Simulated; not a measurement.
# Co2Si2La, a composed functional: a self-consistent calculation at fixed positions

Program: an electronic-structure code (development build), plane waves with its own PAW datasets. The cell is a known structure type with other elements put in, at an estimated volume. It was generated, and needn't be a real material.

## Input

Lengths are in Å, energies in eV and positions fractional. Keys for the starting density, mixing and convergence are left out.

```yaml
crystal:
  lattice:
    - [0.0, 4.097478, 0.0]
    - [4.097478, 0.0, 0.0]
    - [2.048739, 2.048739, -5.284192]
  atoms:
    - { symbol: Co, position: [0.75, 0.25, 0.5], spin: 3.0 }
    - { symbol: Co, position: [0.25, 0.75, 0.5], spin: 3.0 }
    - { symbol: Si, position: [0.381, 0.381, 0.238], spin: 0.0 }
    - { symbol: Si, position: [0.619, 0.619, 0.762], spin: 0.0 }
    - { symbol: La, position: [0.0, 0.0, 0.0], spin: 0.0 }
kpoints:
  mp_grid: { grid: [5, 5, 4], shift: [0, 0, 0] }
magnetization:
  spin_polarized: true
scf:
  occupations: { method: fermi_dirac }
hamiltonian:
  pseudopotentials: { kind: paw }
  xc:
    exchange: pbe
    correlation: pbe
    exx: { coeff: 0.202, omega: 0.285 }
basis:
  ecutwfc: 420
```

## Result

- Free energy: -17778.0357 eV per cell, -3555.6071 eV per atom (its zero depends on the PAW datasets)
- Energy extrapolated to zero smearing: -17778.0132 eV per cell
- Valence electrons: 53
- k-points at the start of the run: 33
- Spin: collinear
- Total spin moment of the cell: about 0.0 μB

Electrons near each atom are the smooth valence density's integral over a sphere (radii in Å: Co 1.39, Si 1.40, La 1.40). The spheres may overlap, only waves up to 11 Å⁻¹ are summed, and the values aren't ionic charges. The spin moments are the program's own, from other spheres that don't overlap.

| Atom | Electrons | Spin moment, μB |
|---|---|---|
| Co 1 | 16.54 | 1.82 |
| Co 2 | 16.54 | -1.82 |
| Si 3 | 3.51 | 0.00 |
| Si 4 | 3.51 | 0.00 |
| La 5 | 8.23 | 0.00 |

Long-wave Fourier components of the smooth valence density, as its integral over the cell times exp(-iG·r), in electrons:

| h k l | d, Å | Re | Im |
|---|---|---|---|
| 0 0 1 | 5.284 | -22.5 | 0.00 |
| 0 1 0 | 3.820 | 2.97 | 0.00 |
| 0 1 1 | 3.820 | 2.96 | 0.00 |
| 1 0 0 | 3.820 | 2.97 | 0.00 |
| 1 0 1 | 3.820 | 2.96 | 0.00 |
| 1 1 1 | 2.897 | -19.1 | 0.00 |
| 1 -1 0 | 2.897 | -19.1 | 0.00 |
| 0 1 2 | 2.671 | 4.05 | 0.00 |
| 0 1 -1 | 2.671 | 4.06 | 0.00 |
| 1 0 2 | 2.671 | 4.05 | 0.00 |
| 1 0 -1 | 2.671 | 4.06 | 0.00 |
| 0 0 2 | 2.642 | 25.0 | 0.00 |
| 1 1 0 | 2.541 | 25.7 | 0.00 |
| 1 1 2 | 2.541 | 25.7 | 0.00 |

This state isn't known to be the ground state.
